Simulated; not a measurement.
# S4Li2Nb2, PBE: a self-consistent calculation at fixed positions

Program: an electronic-structure code (development build), plane waves with its own PAW datasets. The cell is strained, with displaced atoms. It was generated, and needn't be a real material. It carries a charge of -1 e.

## Input

Lengths are in Å, energies in eV and positions fractional. Keys for the starting density, mixing and convergence are left out.

```yaml
crystal:
  lattice:
    - [1.742246, 2.938978, -0.082408]
    - [-1.664884, 2.894313, 0.051338]
    - [-0.517958, -0.069469, 12.945865]
  atoms:
    - { symbol: S, position: [0.307864, 0.361821, 0.132566] }
    - { symbol: S, position: [0.641777, 0.702887, 0.621026] }
    - { symbol: S, position: [0.340364, 0.30505, 0.370253] }
    - { symbol: S, position: [0.652234, 0.620578, 0.87389] }
    - { symbol: Li, position: [0.988779, 0.034446, 0.002292] }
    - { symbol: Li, position: [0.004692, 0.974982, 0.494374] }
    - { symbol: Nb, position: [0.986984, 0.010937, 0.250978], spin: 1, spin_axis: [0.19611, 0.38747, 0.90078] }
    - { symbol: Nb, position: [0.996093, 0.020228, 0.753817], spin: 1, spin_axis: [0.25871, 0.38195, -0.88723] }
kpoints:
  mp_grid: { grid: [6, 6, 2], shift: [0.0, 0.0, 0.0] }
magnetization:
  noncollinear: true
  spin_orbit: false
scf:
  occupations: { method: fermi_dirac, width: 0.0323 }
hamiltonian:
  pseudopotentials: { kind: paw }
  xc: pbe
total_charge: -1
basis:
  ecutwfc: 420
```

## Result

- Free energy: -13120.8472 eV per cell, -1640.1059 eV per atom (its zero depends on the PAW datasets)
- Energy extrapolated to zero smearing: -13120.8401 eV per cell
- Valence electrons: 57
- k-points at the start of the run: 40
- Spin: spinor wavefunctions, with every site's spin moment under 0.01 μB

Electrons near each atom are the smooth valence density's integral over a sphere (radii in Å: S 1.32, Li 1.40, Nb 1.40). The spheres may overlap, only waves up to 11 Å⁻¹ are summed, and the values aren't ionic charges.

| Atom | Electrons |
|---|---|
| S 1 | 5.63 |
| S 2 | 5.52 |
| S 3 | 5.64 |
| S 4 | 5.63 |
| Li 5 | 2.95 |
| Li 6 | 2.97 |
| Nb 7 | 11.64 |
| Nb 8 | 11.50 |

Long-wave Fourier components of the smooth valence density, as the integral over the cell of the density times exp(-iG·r), in electrons:

| h k l | d, Å | Re | Im |
|---|---|---|---|
| 0 0 1 | 12.915 | 0.01 | -0.52 |
| 0 0 2 | 6.458 | -17.6 | 0.78 |
| 0 0 3 | 4.305 | -0.92 | 0.60 |
| 0 0 4 | 3.229 | 6.62 | -0.93 |
| 1 0 0 | 2.970 | 11.6 | 0.29 |
| 1 0 -1 | 2.942 | 6.42 | 0.69 |
| 1 1 0 | 2.916 | 12.2 | -1.00 |
| 0 1 0 | 2.904 | 11.5 | -1.56 |
| 0 1 1 | 2.872 | -6.64 | -1.05 |
| 1 1 -1 | 2.850 | -5.64 | -1.27 |
| 1 0 1 | 2.849 | -4.87 | -0.45 |
| 1 1 1 | 2.839 | 7.79 | -0.02 |
| 0 1 -1 | 2.796 | 4.03 | -0.72 |
| 1 0 -2 | 2.777 | -8.40 | -0.34 |

This state isn't known to be the ground state.
